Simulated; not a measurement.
# As8Sr6, a composed functional: a self-consistent calculation at fixed positions

Program: an electronic-structure code (development build), plane waves with its own PAW datasets. The cell is strained, with displaced atoms. It was generated, and needn't be a real material.

## Input

Lengths are in Å, energies in eV and positions fractional. Keys for the starting density, mixing and convergence are left out.

```yaml
crystal:
  lattice:
    - [-7.455147, -0.145408, 3.023223]
    - [0.080575, -0.071689, 6.246736]
    - [0.17237, 8.725904, 3.015954]
  atoms:
    - { symbol: As, position: [0.807811, 0.882604, 0.993283] }
    - { symbol: As, position: [0.166151, 0.693847, 0.996534] }
    - { symbol: As, position: [0.678379, 0.900157, 0.497561] }
    - { symbol: As, position: [0.337971, 0.082939, 0.515505] }
    - { symbol: As, position: [0.320905, 0.38499, 0.858108] }
    - { symbol: As, position: [0.658387, 0.576535, 0.167098] }
    - { symbol: As, position: [0.166106, 0.993235, 0.311713] }
    - { symbol: As, position: [0.809164, 0.517401, 0.678298] }
    - { symbol: Sr, position: [0.018584, 0.225719, 0.005243] }
    - { symbol: Sr, position: [0.484277, 0.494464, 0.489403] }
    - { symbol: Sr, position: [0.480501, 0.156017, 0.170098] }
    - { symbol: Sr, position: [0.507905, 0.814192, 0.843081] }
    - { symbol: Sr, position: [0.993941, 0.89186, 0.667158] }
    - { symbol: Sr, position: [0.007375, 0.588216, 0.32327] }
kpoints:
  mp_grid: { grid: [3, 3, 2], shift: [0.5, 0.0, 0.5] }
magnetization:
  spin_polarized: false
scf:
  occupations: { method: fermi_dirac }
  lower_state_search: "off"
hamiltonian:
  pseudopotentials: { kind: paw }
  xc: { exchange: b88, correlation: pbe }
basis:
  ecutwfc: 420
```

## Result

- Free energy: -60291.4270 eV per cell, -4306.5305 eV per atom (its zero depends on the PAW datasets)
- Energy extrapolated to zero smearing: -60291.4142 eV per cell
- Valence electrons: 180
- k-points at the start of the run: 9
- Spin: not polarised

Electrons near each atom are the smooth valence density's integral over a sphere (radii in Å: As 1.40, Sr 1.40). The spheres may overlap, only waves up to 11 Å⁻¹ are summed, and the values aren't ionic charges.

| Atom | Electrons |
|---|---|
| As 1 | 13.98 |
| As 2 | 14.05 |
| As 3 | 14.15 |
| As 4 | 14.01 |
| As 5 | 14.06 |
| As 6 | 13.99 |
| As 7 | 14.03 |
| As 8 | 14.12 |
| Sr 9 | 8.08 |
| Sr 10 | 8.02 |
| Sr 11 | 8.08 |
| Sr 12 | 8.08 |
| Sr 13 | 8.04 |
| Sr 14 | 8.02 |

Long-wave Fourier components of the smooth valence density, as the integral over the cell of the density times exp(-iG·r), in electrons:

| h k l | d, Å | Re | Im |
|---|---|---|---|
| 0 0 1 | 8.757 | 5.40 | -1.11 |
| 1 0 0 | 7.491 | -2.91 | -0.78 |
| 1 0 -1 | 5.779 | 15.9 | -3.25 |
| 1 0 1 | 5.609 | 8.62 | -3.15 |
| 0 1 0 | 5.540 | 5.87 | 23.4 |
| 0 1 1 | 5.504 | -16.6 | -4.20 |
| 1 1 0 | 5.483 | -21.9 | 0.49 |
| 1 1 1 | 5.375 | 2.30 | 13.7 |
| 0 0 2 | 4.378 | 22.9 | 0.45 |
| 1 1 -1 | 4.152 | 24.2 | 24.3 |
| 0 1 -1 | 4.144 | -15.7 | 16.7 |
| 0 1 2 | 4.099 | 24.6 | 15.1 |
| 1 1 2 | 4.015 | -24.1 | 27.6 |
| 1 -1 -1 | 3.862 | 16.8 | 20.1 |

This state isn't known to be the ground state.
